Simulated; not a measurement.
# CZr, a composed functional: a self-consistent calculation at fixed positions

Program: an electronic-structure code (development build), plane waves with its own PAW datasets. The cell is a known structure type with other elements put in, then strained and with its atoms displaced. It was generated, and needn't be a real material.

## Input

Lengths are in Å, energies in eV and positions fractional. Keys for the starting density, mixing and convergence are left out.

```yaml
crystal:
  lattice:
    - [2.976181, 0.006487, 0.024766]
    - [0.006487, 2.993188, 0.014521]
    - [0.024766, 0.014521, 3.008662]
  atoms:
    - { symbol: C, position: [0.991883, 0.026212, 0.946965] }
    - { symbol: Zr, position: [0.488863, 0.572888, 0.428182] }
kpoints:
  mp_grid: { grid: [6, 6, 6], shift: [0.0, 0.5, 0.0] }
magnetization:
  spin_polarized: false
scf:
  occupations: { method: cold, width: 0.0299 }
  lower_state_search: "off"
hamiltonian:
  pseudopotentials: { kind: paw }
  xc: { exchange: { b88: 0.4, slater: 0.6 }, correlation: lyp }
basis:
  ecutwfc: 420
```

## Result

- Free energy: -4340.1239 eV per cell, -2170.0620 eV per atom (its zero depends on the PAW datasets)
- Energy extrapolated to zero smearing: -4340.1239 eV per cell
- Valence electrons: 16
- k-points at the start of the run: 108
- Spin: not polarised

Electrons near each atom are the smooth valence density's integral over a sphere (radii in Å: C 1.06, Zr 1.40). The spheres may overlap, only waves up to 11 Å⁻¹ are summed, and the values aren't ionic charges.

| Atom | Electrons |
|---|---|
| C 1 | 3.58 |
| Zr 2 | 10.16 |

Long-wave Fourier components of the smooth valence density, as its integral over the cell times exp(-iG·r), in electrons:

| h k l | d, Å | Re | Im |
|---|---|---|---|
| 0 0 1 | 3.008 | -3.07 | -1.82 |
| 0 1 0 | 2.993 | -2.91 | 2.25 |
| 1 0 0 | 2.976 | -3.47 | -0.29 |
| 1 0 1 | 2.133 | 4.36 | 2.28 |
| 0 1 1 | 2.132 | 4.91 | 0.21 |
| 1 1 0 | 2.115 | 4.57 | -1.47 |
| 0 1 -1 | 2.112 | 3.31 | -3.38 |
| 1 -1 0 | 2.106 | 4.29 | 2.02 |
| 1 0 -1 | 2.098 | 4.44 | -1.64 |
| 1 1 1 | 1.745 | -1.59 | 0.01 |
| 1 -1 1 | 1.729 | -0.68 | -1.51 |
| 1 -1 -1 | 1.721 | -1.57 | -0.25 |
| 1 1 -1 | 1.715 | -0.91 | 1.37 |
| 0 0 2 | 1.504 | 1.19 | 1.36 |

This state isn't known to be the ground state.
